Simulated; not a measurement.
# Re8Sc4, r2SCAN: a self-consistent calculation at fixed positions

Program: an electronic-structure code (development build), plane waves with its own PAW datasets. The cell matches entry 1522214 of the Crystallography Open Database, at 1.020 times its volume per atom.

## Input

Lengths are in Å, energies in eV and positions fractional. Keys for the starting density, mixing and convergence are left out.

```yaml
crystal:
  lattice:
    - [5.305895, 0.0, 0.0]
    - [-2.652947, 4.59504, 0.0]
    - [0.0, 0.0, 8.64888]
  atoms:
    - { symbol: Re, position: [0.0, 0.0, 0.0] }
    - { symbol: Re, position: [0.0, 0.0, 0.5] }
    - { symbol: Sc, position: [0.3333, 0.6667, 0.063] }
    - { symbol: Sc, position: [0.6666, 0.3333, 0.563] }
    - { symbol: Sc, position: [0.3333, 0.6667, 0.437] }
    - { symbol: Sc, position: [0.6667, 0.3334, 0.937] }
    - { symbol: Re, position: [0.833, 0.666, 0.25] }
    - { symbol: Re, position: [0.167, 0.833, 0.75] }
    - { symbol: Re, position: [0.334, 0.167, 0.25] }
    - { symbol: Re, position: [0.167, 0.334, 0.75] }
    - { symbol: Re, position: [0.833, 0.167, 0.25] }
    - { symbol: Re, position: [0.666, 0.833, 0.75] }
kpoints:
  mp_grid: { grid: [4, 4, 2], shift: [0.0, 0.0, 0.0] }
magnetization:
  spin_polarized: false
scf:
  occupations: { method: fermi_dirac }
  lower_state_search: "off"
hamiltonian:
  pseudopotentials: { kind: paw }
  xc: r2scan
basis:
  ecutwfc: 500
```

## Result

- Free energy: -95613.1947 eV per cell, -7967.7662 eV per atom (its zero depends on the PAW datasets)
- Energy extrapolated to zero smearing: -95613.0405 eV per cell
- Valence electrons: 164
- k-points at the start of the run: 14
- Spin: not polarised

Electrons near each atom are the smooth valence density's integral over a sphere (radii in Å: Re 1.40, Sc 1.40). The spheres may overlap, only waves up to 11 Å⁻¹ are summed, and the values aren't ionic charges.

| Atom | Electrons |
|---|---|
| Re 1 | 13.85 |
| Re 2 | 13.85 |
| Sc 3 | 9.52 |
| Sc 4 | 9.52 |
| Sc 5 | 9.52 |
| Sc 6 | 9.52 |
| Re 7 | 13.85 |
| Re 8 | 13.85 |
| Re 9 | 13.85 |
| Re 10 | 13.85 |
| Re 11 | 13.85 |
| Re 12 | 13.85 |

Long-wave Fourier components of the smooth valence density, as its integral over the cell times exp(-iG·r), in electrons:

| h k l | d, Å | Re | Im |
|---|---|---|---|
| 1 0 0 | 4.595 | 17.4 | 0.00 |
| 0 1 0 | 4.595 | 17.4 | 0.00 |
| 1 -1 0 | 4.595 | 17.4 | -0.01 |
| 0 0 2 | 4.324 | -21.4 | 0.00 |
| 1 0 1 | 4.058 | 8.06 | 0.00 |
| 1 0 -1 | 4.058 | -8.05 | 0.00 |
| 0 1 1 | 4.058 | -8.06 | 0.00 |
| 0 1 -1 | 4.058 | 8.05 | 0.00 |
| 1 -1 1 | 4.058 | -8.06 | 0.00 |
| 1 -1 -1 | 4.058 | 8.06 | 0.00 |
| 0 1 2 | 3.149 | -0.37 | 0.00 |
| 0 1 -2 | 3.149 | -0.36 | 0.00 |
| 1 0 2 | 3.149 | -0.37 | 0.00 |
| 1 0 -2 | 3.149 | -0.36 | 0.00 |

This state isn't known to be the ground state.
